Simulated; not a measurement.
# Si6Se10, a composed functional: a self-consistent calculation at fixed positions

Program: an electronic-structure code (development build), plane waves with its own PAW datasets. The cell is a known structure type with other elements put in, at an estimated volume. It was generated, and needn't be a real material.

## Input

Lengths are in Å, energies in eV and positions fractional. Keys for the starting density, mixing and convergence are left out.

```yaml
crystal:
  lattice:
    - [6.141678, 0.0, 0.0]
    - [0.0, 11.909415, 0.0]
    - [0.0, 0.0, 4.566598]
  atoms:
    - { symbol: Si, position: [0.315, 0.393, 0.5] }
    - { symbol: Si, position: [0.685, 0.607, 0.5] }
    - { symbol: Si, position: [0.815, 0.107, 0.5] }
    - { symbol: Si, position: [0.185, 0.893, 0.5] }
    - { symbol: Se, position: [0.0, 0.5, 0.0] }
    - { symbol: Se, position: [0.5, 0.0, 0.0] }
    - { symbol: Si, position: [0.0, 0.0, 0.0] }
    - { symbol: Si, position: [0.5, 0.5, 0.0] }
    - { symbol: Se, position: [0.34, 0.15, 0.5] }
    - { symbol: Se, position: [0.66, 0.85, 0.5] }
    - { symbol: Se, position: [0.84, 0.35, 0.5] }
    - { symbol: Se, position: [0.16, 0.65, 0.5] }
    - { symbol: Se, position: [0.09, 0.232, 0.0] }
    - { symbol: Se, position: [0.91, 0.768, 0.0] }
    - { symbol: Se, position: [0.59, 0.268, 0.0] }
    - { symbol: Se, position: [0.41, 0.732, 0.0] }
kpoints:
  mp_grid: { grid: [3, 2, 4], shift: [0.5, 0.0, 0.5] }
magnetization:
  spin_polarized: false
scf:
  occupations: { method: fermi_dirac, width: 0.0242 }
  lower_state_search: "off"
hamiltonian:
  pseudopotentials: { kind: paw }
  xc: { exchange: r2scan, correlation: pbesol }
basis:
  ecutwfc: 500
```

## Result

- Free energy: -58673.7356 eV per cell, -3667.1085 eV per atom (its zero depends on the PAW datasets)
- Energy extrapolated to zero smearing: -58673.7291 eV per cell
- Valence electrons: 184
- k-points at the start of the run: 8
- Spin: not polarised

Electrons near each atom are the smooth valence density's integral over a sphere (radii in Å: Si 1.40, Se 1.40). The spheres may overlap, only waves up to 11 Å⁻¹ are summed, and the values aren't ionic charges.

| Atom | Electrons |
|---|---|
| Si 1 | 2.71 |
| Si 2 | 2.71 |
| Si 3 | 2.71 |
| Si 4 | 2.71 |
| Se 5 | 14.81 |
| Se 6 | 14.81 |
| Si 7 | 2.86 |
| Si 8 | 2.86 |
| Se 9 | 14.79 |
| Se 10 | 14.79 |
| Se 11 | 14.79 |
| Se 12 | 14.79 |
| Se 13 | 14.81 |
| Se 14 | 14.81 |
| Se 15 | 14.81 |
| Se 16 | 14.81 |

Long-wave Fourier components of the smooth valence density, as its integral over the cell times exp(-iG·r), in electrons:

| h k l | d, Å | Re | Im |
|---|---|---|---|
| 0 2 0 | 5.955 | -36.5 | 0.00 |
| 1 1 0 | 5.459 | -31.7 | 0.00 |
| 1 -1 0 | 5.459 | -31.7 | 0.00 |
| 0 0 1 | 4.567 | 22.5 | 0.00 |
| 1 2 0 | 4.275 | -40.7 | 0.00 |
| 1 -2 0 | 4.275 | 40.7 | 0.00 |
| 0 2 1 | 3.624 | -6.25 | 0.00 |
| 0 2 -1 | 3.624 | -6.25 | 0.00 |
| 1 1 1 | 3.502 | -3.20 | 0.00 |
| 1 1 -1 | 3.502 | -3.20 | 0.00 |
| 1 -1 1 | 3.502 | -3.20 | 0.00 |
| 1 -1 -1 | 3.502 | -3.20 | 0.00 |
| 1 3 0 | 3.334 | -10.7 | 0.00 |
| 1 -3 0 | 3.334 | -10.7 | 0.00 |

This state isn't known to be the ground state.
